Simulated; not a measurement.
# Te4Sc4, PBE: a self-consistent calculation at fixed positions

Program: an electronic-structure code (development build), plane waves with its own PAW datasets. The cell is strained, with displaced atoms. It was generated, and needn't be a real material.

## Input

Lengths are in Å, energies in eV and positions fractional. Keys for the starting density, mixing and convergence are left out.

```yaml
crystal:
  lattice:
    - [4.124897, 3.8e-05, -0.003447]
    - [-2.062415, 3.574811, 0.002734]
    - [-0.011444, 0.003876, 13.690202]
  atoms:
    - { symbol: Te, position: [0.300124, 0.66383, 0.255469] }
    - { symbol: Te, position: [0.664883, 0.317948, 0.760811] }
    - { symbol: Te, position: [0.991892, 0.985368, 0.99838] }
    - { symbol: Te, position: [0.000978, 0.005645, 0.504639] }
    - { symbol: Sc, position: [0.316911, 0.696165, 0.611214] }
    - { symbol: Sc, position: [0.688322, 0.364742, 0.105558] }
    - { symbol: Sc, position: [0.341582, 0.684142, 0.871604] }
    - { symbol: Sc, position: [0.690489, 0.335587, 0.392487] }
kpoints:
  mp_grid: { grid: [5, 5, 2], shift: [0.0, 0.5, 0.5] }
magnetization:
  spin_polarized: false
scf:
  occupations: { method: fermi_dirac }
  lower_state_search: "off"
hamiltonian:
  pseudopotentials: { kind: paw }
  xc: pbe
basis:
  ecutwfc: 420
```

## Result

- Free energy: -36471.7069 eV per cell, -4558.9634 eV per atom (its zero depends on the PAW datasets)
- Energy extrapolated to zero smearing: -36471.6335 eV per cell
- Valence electrons: 108
- k-points at the start of the run: 25
- Spin: not polarised

Electrons near each atom are the smooth valence density's integral over a sphere (radii in Å: Te 1.40, Sc 1.40). The spheres may overlap, only waves up to 11 Å⁻¹ are summed, and the values aren't ionic charges.

| Atom | Electrons |
|---|---|
| Te 1 | 14.19 |
| Te 2 | 14.28 |
| Te 3 | 14.36 |
| Te 4 | 14.41 |
| Sc 5 | 9.59 |
| Sc 6 | 9.56 |
| Sc 7 | 9.63 |
| Sc 8 | 9.57 |

Long-wave Fourier components of the smooth valence density, as its integral over the cell times exp(-iG·r), in electrons:

| h k l | d, Å | Re | Im |
|---|---|---|---|
| 0 0 1 | 13.690 | -0.18 | 1.90 |
| 0 0 2 | 6.845 | 5.75 | 2.58 |
| 0 0 3 | 4.563 | -3.02 | -0.70 |
| 0 1 0 | 3.575 | -2.23 | 1.87 |
| 1 0 0 | 3.573 | 0.54 | 0.24 |
| 1 -1 0 | 3.573 | -8.56 | -1.98 |
| 0 1 1 | 3.459 | 1.48 | 3.39 |
| 1 -1 -1 | 3.458 | 0.13 | -1.68 |
| 0 1 -1 | 3.458 | -3.81 | -2.75 |
| 1 0 -1 | 3.458 | 1.76 | 5.55 |
| 1 0 1 | 3.456 | -3.37 | -0.68 |
| 1 -1 1 | 3.456 | 3.88 | -2.05 |
| 0 0 4 | 3.422 | 15.4 | -8.43 |
| 1 -1 -2 | 3.170 | 30.5 | 0.00 |

This state isn't known to be the ground state.
